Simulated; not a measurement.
# Pb2Cl2F2, a composed functional: a self-consistent calculation at fixed positions

Program: an electronic-structure code (development build), plane waves with its own PAW datasets. The cell is strained, with displaced atoms. It was generated, and needn't be a real material.

## Input

Lengths are in Å, energies in eV and positions fractional. Keys for the starting density, mixing and convergence are left out.

```yaml
crystal:
  lattice:
    - [4.047822, 0.118905, -0.000251]
    - [0.118905, 4.011354, 0.018697]
    - [-0.000442, 0.032961, 7.080274]
  atoms:
    - { symbol: Pb, position: [0.026136, 0.455891, 0.219463] }
    - { symbol: Pb, position: [0.524842, 0.036722, 0.775286] }
    - { symbol: Cl, position: [0.013316, 0.434779, 0.646515] }
    - { symbol: Cl, position: [0.538462, 0.02842, 0.337828] }
    - { symbol: F, position: [0.497794, 0.483145, 0.002964] }
    - { symbol: F, position: [0.003236, 0.982971, 0.012203] }
kpoints:
  mp_grid: { grid: [5, 5, 3], shift: [0.0, 0.5, 0.0] }
magnetization:
  spin_polarized: false
scf:
  occupations: { method: fermi_dirac }
  lower_state_search: "off"
hamiltonian:
  pseudopotentials: { kind: paw }
  xc: { exchange: { rpw86: 0.82, b88: 0.18 }, correlation: vwn5 }
basis:
  ecutwfc: 420
```

## Result

- Free energy: -28037.0260 eV per cell, -4672.8377 eV per atom (its zero depends on the PAW datasets)
- Energy extrapolated to zero smearing: -28037.0260 eV per cell
- Valence electrons: 56
- k-points at the start of the run: 38
- Spin: not polarised

Electrons near each atom are the smooth valence density's integral over a sphere (radii in Å: Pb 1.40, Cl 1.28, F 0.96). The spheres may overlap, only waves up to 11 Å⁻¹ are summed, and the values aren't ionic charges.

| Atom | Electrons |
|---|---|
| Pb 1 | 11.83 |
| Pb 2 | 11.81 |
| Cl 3 | 6.32 |
| Cl 4 | 6.32 |
| F 5 | 6.72 |
| F 6 | 6.72 |

Long-wave Fourier components of the smooth valence density, as its integral over the cell times exp(-iG·r), in electrons:

| h k l | d, Å | Re | Im |
|---|---|---|---|
| 0 0 1 | 7.080 | 10.7 | -0.96 |
| 1 0 0 | 4.043 | 0.11 | 0.48 |
| 0 1 0 | 4.006 | 0.46 | -7.44 |
| 0 0 2 | 3.540 | -7.46 | -1.94 |
| 1 0 -1 | 3.511 | 1.38 | 9.40 |
| 1 0 1 | 3.510 | -1.66 | -10.6 |
| 0 1 1 | 3.501 | 0.26 | 9.96 |
| 0 1 -1 | 3.473 | -0.47 | -8.43 |
| 1 1 0 | 2.933 | -9.63 | 3.34 |
| 1 -1 0 | 2.765 | -8.51 | 2.97 |
| 1 1 1 | 2.716 | 10.1 | 1.26 |
| 1 1 -1 | 2.704 | 12.7 | 1.29 |
| 0 1 2 | 2.665 | -1.65 | 12.5 |
| 1 0 -2 | 2.664 | 2.17 | 9.99 |

This state isn't known to be the ground state.
